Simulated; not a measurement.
# Er2Cs2Se6Zn2, a composed functional: a self-consistent calculation at fixed positions

Program: an electronic-structure code (development build), plane waves with its own PAW datasets. The cell is a slab in vacuum. It was generated, and needn't be a real material.

## Input

Lengths are in Å, energies in eV and positions fractional. Keys for the starting density, mixing and convergence are left out.

```yaml
crystal:
  lattice:
    - [4.148923, 0.0, 0.0]
    - [2.102882, 7.924224, 0.0]
    - [0.0, 0.0, 20.023438]
  atoms:
    - { symbol: Er, position: [0.033482, 0.012748, 0.085671] }
    - { symbol: Er, position: [0.947743, 0.993966, 0.366747] }
    - { symbol: Cs, position: [0.721192, 0.512372, 0.515497] }
    - { symbol: Cs, position: [0.218401, 0.477534, 0.220652] }
    - { symbol: Se, position: [0.344948, 0.213878, 0.06175] }
    - { symbol: Se, position: [0.664104, 0.733415, 0.338265] }
    - { symbol: Se, position: [0.629706, 0.762392, 0.10816] }
    - { symbol: Se, position: [0.347512, 0.232242, 0.394522] }
    - { symbol: Se, position: [0.01772, 0.895397, 0.524156] }
    - { symbol: Se, position: [0.978086, 0.120028, 0.238876] }
    - { symbol: Zn, position: [0.466857, 0.084727, 0.521759] }
    - { symbol: Zn, position: [0.516509, 0.912708, 0.226929] }
kpoints:
  mp_grid: { grid: [5, 3, 1], shift: [0.0, 0.5, 0.0] }
magnetization:
  spin_polarized: false
scf:
  occupations: { method: fermi_dirac }
  lower_state_search: "off"
hamiltonian:
  pseudopotentials: { kind: paw }
  xc: { exchange: { rpbe: 0.49, slater: 0.51 }, correlation: pbe }
basis:
  ecutwfc: 420
```

## Result

- Free energy: -73989.4666 eV per cell, -6165.7889 eV per atom (its zero depends on the PAW datasets)
- Energy extrapolated to zero smearing: -73988.8641 eV per cell
- Valence electrons: 182
- k-points at the start of the run: 8
- Spin: not polarised

Electrons near each atom are the smooth valence density's integral over a sphere (radii in Å: Er 1.40, Cs 1.40, Se 1.40, Zn 1.40). The spheres may overlap, only waves up to 11 Å⁻¹ are summed, and the values aren't ionic charges.

| Atom | Electrons |
|---|---|
| Er 1 | 20.06 |
| Er 2 | 19.93 |
| Cs 3 | 6.67 |
| Cs 4 | 6.67 |
| Se 5 | 15.07 |
| Se 6 | 14.95 |
| Se 7 | 14.91 |
| Se 8 | 14.92 |
| Se 9 | 14.94 |
| Se 10 | 15.02 |
| Zn 11 | 10.99 |
| Zn 12 | 11.07 |

Long-wave Fourier components of the smooth valence density, as its integral over the cell times exp(-iG·r), in electrons:

| h k l | d, Å | Re | Im |
|---|---|---|---|
| 0 0 1 | 20.023 | -21.3 | -97.8 |
| 0 0 2 | 10.012 | 18.8 | -12.1 |
| 0 1 0 | 7.924 | 72.7 | -1.93 |
| 0 1 1 | 7.368 | -5.22 | -41.7 |
| 0 1 -1 | 7.368 | -7.06 | 33.5 |
| 0 0 3 | 6.675 | -6.28 | -30.0 |
| 0 1 2 | 6.213 | 15.5 | -16.4 |
| 0 1 -2 | 6.213 | 6.59 | -1.44 |
| 0 1 3 | 5.105 | -10.5 | -20.5 |
| 0 1 -3 | 5.105 | 8.04 | 8.84 |
| 0 0 4 | 5.006 | -9.44 | -45.2 |
| 0 1 4 | 4.232 | 6.12 | -34.8 |
| 0 1 -4 | 4.232 | -14.8 | 13.4 |
| 1 1 0 | 4.017 | -8.84 | -5.78 |

This state isn't known to be the ground state.
